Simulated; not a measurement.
# Hf4O8, r2SCAN: a self-consistent calculation at fixed positions

Program: an electronic-structure code (development build), plane waves with its own PAW datasets. The cell is strained, with displaced atoms. It was generated, and needn't be a real material.

## Input

Lengths are in Å, energies in eV and positions fractional. Keys for the starting density, mixing and convergence are left out.

```yaml
crystal:
  lattice:
    - [4.995219, 0.01502, 1.2e-05]
    - [0.015123, 5.056793, -0.008201]
    - [-0.805851, -0.010769, 5.156942]
  atoms:
    - { symbol: Hf, position: [0.262866, 0.050308, 0.222838] }
    - { symbol: Hf, position: [0.709012, 0.548001, 0.291115] }
    - { symbol: Hf, position: [0.705252, 0.937774, 0.792877] }
    - { symbol: Hf, position: [0.27241, 0.441321, 0.710095] }
    - { symbol: O, position: [0.06046, 0.315252, 0.353959] }
    - { symbol: O, position: [0.933446, 0.823185, 0.152177] }
    - { symbol: O, position: [0.908482, 0.672703, 0.64966] }
    - { symbol: O, position: [0.072307, 0.17331, 0.850876] }
    - { symbol: O, position: [0.461522, 0.752594, 0.479033] }
    - { symbol: O, position: [0.528872, 0.252542, 0.010258] }
    - { symbol: O, position: [0.53901, 0.243029, 0.531115] }
    - { symbol: O, position: [0.465228, 0.734889, 0.005294] }
kpoints:
  mp_grid: { grid: [4, 4, 4], shift: [0.0, 0.0, 0.0] }
magnetization:
  spin_polarized: false
scf:
  occupations: { method: fermi_dirac }
  lower_state_search: "off"
hamiltonian:
  pseudopotentials: { kind: paw }
  xc: r2scan
basis:
  ecutwfc: 500
```

## Result

- Free energy: -67503.9843 eV per cell, -5625.3320 eV per atom (its zero depends on the PAW datasets)
- Energy extrapolated to zero smearing: -67503.9843 eV per cell
- Valence electrons: 152
- k-points at the start of the run: 36
- Spin: not polarised

Electrons near each atom are the smooth valence density's integral over a sphere (radii in Å: Hf 1.40, O 0.95). The spheres may overlap, only waves up to 11 Å⁻¹ are summed, and the values aren't ionic charges.

| Atom | Electrons |
|---|---|
| Hf 1 | 24.71 |
| Hf 2 | 24.69 |
| Hf 3 | 24.65 |
| Hf 4 | 24.65 |
| O 5 | 5.97 |
| O 6 | 5.92 |
| O 7 | 5.94 |
| O 8 | 5.91 |
| O 9 | 5.94 |
| O 10 | 5.90 |
| O 11 | 5.92 |
| O 12 | 5.93 |

Long-wave Fourier components of the smooth valence density, as its integral over the cell times exp(-iG·r), in electrons:

| h k l | d, Å | Re | Im |
|---|---|---|---|
| 0 0 1 | 5.157 | -1.47 | -0.61 |
| 0 1 0 | 5.057 | -0.32 | -0.01 |
| 1 0 0 | 4.935 | -18.0 | -0.67 |
| 1 0 -1 | 3.877 | 0.94 | 2.64 |
| 0 1 -1 | 3.616 | 20.7 | 1.98 |
| 0 1 1 | 3.605 | 22.2 | 0.54 |
| 1 1 0 | 3.542 | -27.3 | -4.03 |
| 1 -1 0 | 3.522 | 29.9 | 0.72 |
| 1 0 1 | 3.319 | -0.87 | -0.85 |
| 1 1 -1 | 3.087 | 63.5 | 9.65 |
| 1 -1 -1 | 3.067 | 60.9 | 3.90 |
| 1 1 1 | 2.777 | -55.3 | -5.50 |
| 1 -1 1 | 2.773 | -53.4 | -0.81 |
| 0 0 2 | 2.579 | -44.5 | 1.79 |

This state isn't known to be the ground state.
